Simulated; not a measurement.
# Sn2H8V, a composed functional: a self-consistent calculation at fixed positions

Program: an electronic-structure code (development build), plane waves with its own PAW datasets. The cell is a crystal's, with a point defect. It was generated, and needn't be a real material.

## Input

Lengths are in Å, energies in eV and positions fractional. Keys for the starting density, mixing and convergence are left out.

```yaml
crystal:
  lattice:
    - [-0.027574, 4.754396, -0.128815]
    - [4.582359, -2.404103, 0.004907]
    - [-0.069096, 2.594478, -8.196558]
  atoms:
    - { symbol: Sn, position: [0.906345, 0.741515, 0.758991] }
    - { symbol: Sn, position: [0.066827, 0.250826, 0.252457] }
    - { symbol: H, position: [0.98038, 0.454992, 0.808225] }
    - { symbol: H, position: [0.322065, 0.031557, 0.701794] }
    - { symbol: H, position: [0.048502, 0.548882, 0.189403] }
    - { symbol: H, position: [0.650131, 0.933046, 0.319712] }
    - { symbol: H, position: [0.740761, 0.607647, 0.581068] }
    - { symbol: H, position: [0.656999, 0.869535, 0.921591] }
    - { symbol: H, position: [0.249383, 0.36001, 0.422975] }
    - { symbol: H, position: [0.338979, 0.117054, 0.071684] }
    - { symbol: V, position: [0.392242, 0.832905, 0.107072] }
kpoints:
  mp_grid: { grid: [5, 4, 3], shift: [0.0, 0.0, 0.5] }
magnetization:
  spin_polarized: false
scf:
  occupations: { method: fermi_dirac }
  lower_state_search: "off"
hamiltonian:
  pseudopotentials: { kind: paw }
  xc: { exchange: r2scan, correlation: pbe }
total_charge: -1
basis:
  ecutwfc: 500
```

## Result

- Free energy: -15110.1095 eV per cell, -1373.6463 eV per atom (its zero depends on the PAW datasets)
- Energy extrapolated to zero smearing: -15110.0207 eV per cell
- Valence electrons: 50
- k-points at the start of the run: 31
- Spin: not polarised

Electrons near each atom are the smooth valence density's integral over a sphere (radii in Å: Sn 1.40, H 0.66, V 1.40). The spheres may overlap, only waves up to 11 Å⁻¹ are summed, and the values aren't ionic charges.

| Atom | Electrons |
|---|---|
| Sn 1 | 12.39 |
| Sn 2 | 12.39 |
| H 3 | 0.64 |
| H 4 | 0.64 |
| H 5 | 0.77 |
| H 6 | 0.62 |
| H 7 | 0.61 |
| H 8 | 0.76 |
| H 9 | 0.63 |
| H 10 | 0.71 |
| V 11 | 12.30 |

Long-wave Fourier components of the smooth valence density, as its integral over the cell times exp(-iG·r), in electrons:

| h k l | d, Å | Re | Im |
|---|---|---|---|
| 0 0 1 | 8.123 | 10.0 | -7.52 |
| 0 1 0 | 4.569 | 4.55 | 9.16 |
| 1 -1 1 | 4.143 | 13.1 | 8.96 |
| 1 0 1 | 4.112 | -19.9 | -0.53 |
| 0 0 2 | 4.062 | -18.3 | -8.11 |
| 1 -1 0 | 4.053 | -0.59 | 4.10 |
| 1 0 0 | 4.012 | 9.47 | -5.17 |
| 0 1 1 | 3.994 | -9.81 | 3.87 |
| 0 1 -1 | 3.971 | 19.3 | 10.9 |
| 1 -1 2 | 3.411 | -7.23 | 9.18 |
| 1 0 2 | 3.400 | -25.2 | 5.49 |
| 1 -1 -1 | 3.265 | -25.8 | -4.06 |
| 1 0 -1 | 3.237 | 7.25 | -7.58 |
| 0 1 2 | 3.046 | 8.11 | -2.44 |

This state isn't known to be the ground state.
